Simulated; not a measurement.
# Cr2F4, PBE +U: a self-consistent calculation at fixed positions

Program: an electronic-structure code (development build), plane waves with its own PAW datasets. The cell is a known structure type with other elements put in, at an estimated volume. It was generated, and needn't be a real material.

## Input

Lengths are in Å, energies in eV and positions fractional. Keys for the starting density, mixing and convergence are left out.

```yaml
crystal:
  lattice:
    - [4.809468, 0.0, 0.0]
    - [0.0, 4.809468, 0.0]
    - [0.0, 0.0, 3.284015]
  atoms:
    - { symbol: Cr, position: [0.0, 0.0, 0.0], spin: 3, spin_axis: [0.91709, 0.30856, -0.25246] }
    - { symbol: Cr, position: [0.5, 0.5, 0.5], spin: 3, spin_axis: [0.98582, -0.02793, 0.16545] }
    - { symbol: F, position: [0.302, 0.302, 0.0] }
    - { symbol: F, position: [0.198, 0.802, 0.5] }
    - { symbol: F, position: [0.698, 0.698, 0.0] }
    - { symbol: F, position: [0.802, 0.198, 0.5] }
kpoints:
  mp_grid: { grid: [4, 4, 6], shift: [0.0, 0.0, 0.5] }
magnetization:
  noncollinear: true
  spin_orbit: false
scf:
  occupations: { method: gaussian, width: 0.1806 }
hamiltonian:
  pseudopotentials: { kind: paw }
  xc: pbe
  hubbard:
    projectors: all-electron-ortho-atomic
    sites: [{ species: Cr, l: d, u: 2.84, j: 0.67 }]
basis:
  ecutwfc: 420
```

## Result

- Free energy: -9989.4712 eV per cell, -1664.9119 eV per atom (its zero depends on the PAW datasets)
- Energy extrapolated to zero smearing: -9989.4695 eV per cell
- Valence electrons: 56
- k-points at the start of the run: 48
- Spin: spinor wavefunctions
- Total spin moment of the cell: about (7.9, 1.2, -0.4) μB

Electrons near each atom are the smooth valence density's integral over a sphere (radii in Å: Cr 1.40, F 0.96). The spheres may overlap, only waves up to 11 Å⁻¹ are summed, and the values aren't ionic charges. The spin moments are the program's own, under a smooth weight round each atom that overlaps its neighbours', so an atom can show some of a neighbour's spin and they needn't add up to the total.

| Atom | Electrons | Spin moment (x, y, z), μB |
|---|---|---|
| Cr 1 | 13.21 | 3.36, 0.50, -0.15 |
| Cr 2 | 13.21 | 3.36, 0.50, -0.15 |
| F 3 | 6.74 | 0.37, 0.05, -0.02 |
| F 4 | 6.74 | 0.37, 0.05, -0.02 |
| F 5 | 6.74 | 0.37, 0.05, -0.02 |
| F 6 | 6.74 | 0.37, 0.05, -0.02 |

Eigenvalues of the Hubbard occupation matrices (spin and orbital together):

- Cr 1 3d: 0.03 0.04 0.04 0.08 0.12 0.18 0.97 0.99 0.99 0.99
- Cr 2 3d: 0.03 0.04 0.04 0.08 0.12 0.18 0.97 0.99 0.99 0.99

Long-wave Fourier components of the smooth valence density, as the integral over the cell of the density times exp(-iG·r), in electrons:

| h k l | d, Å | Re | Im |
|---|---|---|---|
| 1 1 0 | 3.401 | 22.4 | 0.00 |
| 1 -1 0 | 3.401 | 22.4 | 0.00 |
| 0 1 1 | 2.712 | 10.9 | 0.00 |
| 0 1 -1 | 2.712 | 10.9 | 0.00 |
| 1 0 1 | 2.712 | 10.9 | 0.00 |
| 1 0 -1 | 2.712 | 10.9 | 0.00 |
| 0 2 0 | 2.405 | 1.04 | 0.00 |
| 2 0 0 | 2.405 | 1.04 | 0.00 |
| 1 1 1 | 2.362 | -16.7 | 0.00 |
| 1 1 -1 | 2.362 | -16.7 | 0.00 |
| 1 -1 1 | 2.362 | 16.7 | 0.00 |
| 1 -1 -1 | 2.362 | 16.7 | 0.00 |
| 1 2 0 | 2.151 | 10.1 | 0.00 |
| 1 -2 0 | 2.151 | -10.1 | 0.00 |

This state isn't known to be the ground state.
